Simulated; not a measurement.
# CuKNaSrO2, HSE06: a self-consistent calculation at fixed positions

Program: an electronic-structure code (development build), plane waves with its own PAW datasets. The cell is a crystal's, with a point defect. It was generated, and needn't be a real material.

## Input

Lengths are in Å, energies in eV and positions fractional. Keys for the starting density, mixing and convergence are left out.

```yaml
crystal:
  lattice:
    - [0.002313, 4.574457, -0.03377]
    - [4.557171, 0.002313, -0.000889]
    - [2.28086, 2.330884, -5.760753]
  atoms:
    - { symbol: Cu, position: [0.00807, 0.004621, 0.000503], spin: 1.0 }
    - { symbol: K, position: [0.581205, 0.575823, 0.843964] }
    - { symbol: Na, position: [0.263975, 0.772913, 0.471315] }
    - { symbol: Sr, position: [0.764188, 0.260423, 0.468404] }
    - { symbol: O, position: [0.83321, 0.8382, 0.338659] }
    - { symbol: O, position: [0.163691, 0.158423, 0.677897] }
kpoints:
  mp_grid: { grid: [3, 3, 2], shift: [0, 0, 0] }
magnetization:
  spin_polarized: true
scf:
  occupations: { method: fermi_dirac, width: 0.1105 }
hamiltonian:
  pseudopotentials: { kind: paw }
  xc: hse06
basis:
  ecutwfc: 420
```

## Result

The hybrid ran on the mesh above. Its free energy and density were then corrected to a 4×4×3 mesh, by adding the change that a PBE run showed between the two meshes.

- Free energy: -14332.2648 eV per cell, -2388.7108 eV per atom (its zero depends on the PAW datasets)
- Valence electrons: 59
- k-points at the start of the run: 10
- Spin: collinear
- Total spin moment of the cell: about 0.7 μB

Electrons near each atom are the smooth valence density's integral over a sphere (radii in Å: Cu 1.40, K 1.40, Na 1.40, Sr 1.40, O 0.95). The spheres may overlap, only waves up to 11 Å⁻¹ are summed, and the values aren't ionic charges. The spin moments are the program's own, from other spheres that don't overlap.

| Atom | Electrons | Spin moment, μB |
|---|---|---|
| Cu 1 | 18.81 | 0.07 |
| K 2 | 7.86 | 0.03 |
| Na 3 | 8.37 | 0.01 |
| Sr 4 | 8.14 | 0.01 |
| O 5 | 5.68 | 0.05 |
| O 6 | 5.63 | 0.05 |

Long-wave Fourier components of the smooth valence density, as its integral over the cell times exp(-iG·r), in electrons:

| h k l | d, Å | Re | Im |
|---|---|---|---|
| 0 0 1 | 5.743 | 0.63 | 3.26 |
| 1 0 1 | 4.271 | 16.2 | -2.97 |
| 0 1 1 | 4.237 | 15.4 | -4.94 |
| 0 1 0 | 4.235 | 17.2 | 3.51 |
| 1 0 0 | 4.228 | 16.2 | 1.27 |
| 1 1 1 | 3.230 | 18.0 | -1.45 |
| 1 -1 0 | 3.227 | 18.1 | -0.78 |
| 1 0 2 | 2.958 | 5.23 | -6.82 |
| 0 1 2 | 2.932 | 5.02 | -2.39 |
| 0 1 -1 | 2.931 | 3.90 | 2.04 |
| 1 0 -1 | 2.915 | 5.48 | 5.58 |
| 0 0 2 | 2.872 | 18.2 | 8.86 |
| 1 1 2 | 2.828 | 22.9 | 4.95 |
| 1 -1 1 | 2.825 | 23.5 | 5.99 |

This state isn't known to be the ground state.
